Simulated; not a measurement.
# Sn2As2Na2, r2SCAN: a self-consistent calculation at fixed positions

Program: an electronic-structure code (development build), plane waves with its own PAW datasets. The cell is a crystal's, with a point defect. It was generated, and needn't be a real material.

## Input

Lengths are in Å, energies in eV and positions fractional. Keys for the starting density, mixing and convergence are left out.

```yaml
crystal:
  lattice:
    - [2.082894, 3.431477, -0.11809]
    - [-2.042675, 3.408256, -0.133639]
    - [0.045568, -0.425908, 11.565939]
  atoms:
    - { symbol: Sn, position: [0.011509, 0.003075, 0.357419] }
    - { symbol: As, position: [0.99318, 0.997648, 0.856767] }
    - { symbol: Sn, position: [0.328431, 0.342025, 0.465183] }
    - { symbol: As, position: [0.686071, 0.648007, 0.97366] }
    - { symbol: Na, position: [0.676392, 0.649621, 0.644896] }
    - { symbol: Na, position: [0.35033, 0.307757, 0.141419] }
kpoints:
  mp_grid: { grid: [5, 5, 2], shift: [0.5, 0.0, 0.0] }
magnetization:
  spin_polarized: false
scf:
  occupations: { method: fermi_dirac }
  lower_state_search: "off"
hamiltonian:
  pseudopotentials: { kind: paw }
  xc: r2scan
basis:
  ecutwfc: 500
```

## Result

- Free energy: -24783.3962 eV per cell, -4130.5660 eV per atom (its zero depends on the PAW datasets)
- Energy extrapolated to zero smearing: -24783.3528 eV per cell
- Valence electrons: 76
- k-points at the start of the run: 26
- Spin: not polarised

Electrons near each atom are the smooth valence density's integral over a sphere (radii in Å: Sn 1.40, As 1.40, Na 1.40). The spheres may overlap, only waves up to 11 Å⁻¹ are summed, and the values aren't ionic charges.

| Atom | Electrons |
|---|---|
| Sn 1 | 12.49 |
| As 2 | 13.79 |
| Sn 3 | 12.54 |
| As 4 | 13.87 |
| Na 5 | 8.24 |
| Na 6 | 8.22 |

Long-wave Fourier components of the smooth valence density, as the integral over the cell of the density times exp(-iG·r), in electrons:

| h k l | d, Å | Re | Im |
|---|---|---|---|
| 0 0 1 | 11.542 | 2.01 | 0.49 |
| 0 0 2 | 5.771 | 14.0 | 18.1 |
| 0 0 3 | 3.847 | 0.95 | -0.20 |
| 1 0 0 | 3.549 | 4.32 | 2.39 |
| 0 1 0 | 3.512 | 1.98 | 0.16 |
| 1 0 -1 | 3.423 | 14.0 | 8.71 |
| 1 1 0 | 3.413 | 3.06 | -1.90 |
| 0 1 -1 | 3.403 | 13.3 | 8.63 |
| 1 0 1 | 3.363 | -13.0 | 13.2 |
| 1 1 -1 | 3.340 | -11.9 | -10.4 |
| 0 1 1 | 3.319 | -12.1 | 8.56 |
| 1 1 1 | 3.209 | 10.7 | -6.29 |
| 1 0 -2 | 3.066 | -10.7 | -19.9 |
| 0 1 -2 | 3.062 | -12.0 | -18.9 |

This state isn't known to be the ground state.
